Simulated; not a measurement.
# Cr2O4H2, LDA +U: a self-consistent calculation at fixed positions

Program: an electronic-structure code (development build), plane waves with its own PAW datasets. The cell is a known structure type with other elements put in, at an estimated volume. It was generated, and needn't be a real material.

## Input

Lengths are in Å, energies in eV and positions fractional. Keys for the starting density, mixing and convergence are left out.

```yaml
crystal:
  lattice:
    - [4.58371005, 0.0, 0.0]
    - [0.0, 4.10875274, 0.0]
    - [0.0, 0.0, 2.75465051]
  atoms:
    - { symbol: Cr, position: [0.0, 0.2749, 0.0] }
    - { symbol: Cr, position: [0.5, 0.7251, 0.5] }
    - { symbol: O, position: [0.344, 0.4987, 0.0] }
    - { symbol: O, position: [0.844, 0.5013, 0.5] }
    - { symbol: O, position: [0.647, 0.9992, 0.0] }
    - { symbol: O, position: [0.147, 0.0008, 0.5] }
    - { symbol: H, position: [0.5166, 0.1998, 0.0] }
    - { symbol: H, position: [0.0166, 0.8002, 0.5] }
kpoints:
  mp_grid: { grid: [4, 5, 6], shift: [0.5, 0.0, 0.0] }
magnetization:
  spin_polarized: true
scf:
  occupations: { method: fermi_dirac }
hamiltonian:
  pseudopotentials: { kind: paw }
  xc: lda
  hubbard:
    projectors: all-electron-ortho-atomic
    sites:
      - { species: Cr, l: d, u_eff: 6.51 }
      - { species: O, l: p, u_eff: 0.0 }
    v: [{ species: [Cr, O], l: [d, p], v: 0.83, r_cut: 2.171 }]
basis:
  ecutwfc: 420
```

## Result

- Free energy: -8893.7753 eV per cell, -1111.7219 eV per atom (its zero depends on the PAW datasets)
- Energy extrapolated to zero smearing: -8893.7753 eV per cell
- Valence electrons: 54
- k-points at the start of the run: 24
- Spin: collinear
- Total spin moment of the cell: about 6.0 μB

Electrons near each atom are the smooth valence density's integral over a sphere (radii in Å: Cr 1.40, O 0.95, H 0.66). The spheres may overlap, only waves up to 11 Å⁻¹ are summed, and the values aren't ionic charges. The spin moments are the program's own, from other spheres that don't overlap.

| Atom | Electrons | Spin moment, μB |
|---|---|---|
| Cr 1 | 15.40 | 2.28 |
| Cr 2 | 15.40 | 2.28 |
| O 3 | 5.98 | 0.00 |
| O 4 | 5.98 | 0.00 |
| O 5 | 6.01 | -0.01 |
| O 6 | 6.01 | -0.01 |
| H 7 | 1.00 | 0.01 |
| H 8 | 1.00 | 0.01 |

Long-wave Fourier components of the smooth valence density, as the integral over the cell of the density times exp(-iG·r), in electrons:

| h k l | d, Å | Re | Im |
|---|---|---|---|
| 0 1 0 | 4.109 | -3.03 | 0.00 |
| 1 1 0 | 3.059 | 0.03 | -17.6 |
| 1 -1 0 | 3.059 | -0.03 | 17.6 |
| 1 0 1 | 2.361 | 6.14 | -0.22 |
| 1 0 -1 | 2.361 | 6.14 | -0.22 |
| 2 0 0 | 2.292 | 11.3 | -0.41 |
| 0 1 1 | 2.288 | 0.00 | -15.8 |
| 0 1 -1 | 2.288 | 0.00 | -15.8 |
| 0 2 0 | 2.054 | -0.77 | 0.00 |
| 1 1 1 | 2.047 | -2.62 | 10.3 |
| 1 1 -1 | 2.047 | -2.62 | 10.3 |
| 1 -1 1 | 2.047 | -2.62 | 10.3 |
| 1 -1 -1 | 2.047 | -2.62 | 10.3 |
| 2 1 0 | 2.002 | -1.21 | -11.7 |

This state isn't known to be the ground state.
